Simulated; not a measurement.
# Ge4Zr2, r2SCAN: a self-consistent calculation at fixed positions

Program: an electronic-structure code (development build), plane waves with its own PAW datasets. The cell is a known structure type with other elements put in, at an estimated volume. It was generated, and needn't be a real material.

## Input

Lengths are in Å, energies in eV and positions fractional. Keys for the starting density, mixing and convergence are left out.

```yaml
crystal:
  lattice:
    - [3.654372, 0.0, 0.0]
    - [0.0, 3.654372, 0.0]
    - [0.0, 0.0, 7.484648]
  atoms:
    - { symbol: Ge, position: [0.0, 0.5, 0.33] }
    - { symbol: Ge, position: [0.5, 0.0, 0.67] }
    - { symbol: Ge, position: [0.0, 0.0, 0.0] }
    - { symbol: Ge, position: [0.5, 0.5, 0.0] }
    - { symbol: Zr, position: [0.0, 0.5, 0.735] }
    - { symbol: Zr, position: [0.5, 0.0, 0.265] }
kpoints:
  mp_grid: { grid: [5, 5, 3], shift: [0.5, 0.5, 0.5] }
magnetization:
  spin_polarized: false
scf:
  occupations: { method: gaussian, width: 0.0311 }
  lower_state_search: "off"
hamiltonian:
  pseudopotentials: { kind: paw }
  xc: r2scan
basis:
  ecutwfc: 500
```

## Result

- Free energy: -25602.6192 eV per cell, -4267.1032 eV per atom (its zero depends on the PAW datasets)
- Energy extrapolated to zero smearing: -25602.6188 eV per cell
- Valence electrons: 80
- k-points at the start of the run: 12
- Spin: not polarised

Electrons near each atom are the smooth valence density's integral over a sphere (radii in Å: Ge 1.40, Zr 1.40). The spheres may overlap, only waves up to 11 Å⁻¹ are summed, and the values aren't ionic charges.

| Atom | Electrons |
|---|---|
| Ge 1 | 13.32 |
| Ge 2 | 13.32 |
| Ge 3 | 13.49 |
| Ge 4 | 13.49 |
| Zr 5 | 10.48 |
| Zr 6 | 10.48 |

Long-wave Fourier components of the smooth valence density, as the integral over the cell of the density times exp(-iG·r), in electrons:

| h k l | d, Å | Re | Im |
|---|---|---|---|
| 0 0 1 | 7.485 | 11.5 | 0.00 |
| 0 0 2 | 3.742 | -4.79 | 0.00 |
| 0 1 1 | 3.284 | 0.00 | 4.77 |
| 0 1 -1 | 3.284 | 0.00 | -4.77 |
| 1 0 1 | 3.284 | 0.00 | -4.77 |
| 1 0 -1 | 3.284 | 0.00 | 4.77 |
| 0 1 2 | 2.615 | 0.00 | -13.4 |
| 0 1 -2 | 2.615 | 0.00 | 13.4 |
| 1 0 2 | 2.615 | 0.00 | 13.4 |
| 1 0 -2 | 2.615 | 0.00 | -13.4 |
| 1 1 0 | 2.584 | -9.52 | 0.00 |
| 1 -1 0 | 2.584 | -9.52 | 0.00 |
| 0 0 3 | 2.495 | 37.2 | 0.00 |
| 1 1 1 | 2.443 | 25.9 | 0.00 |

This state isn't known to be the ground state.
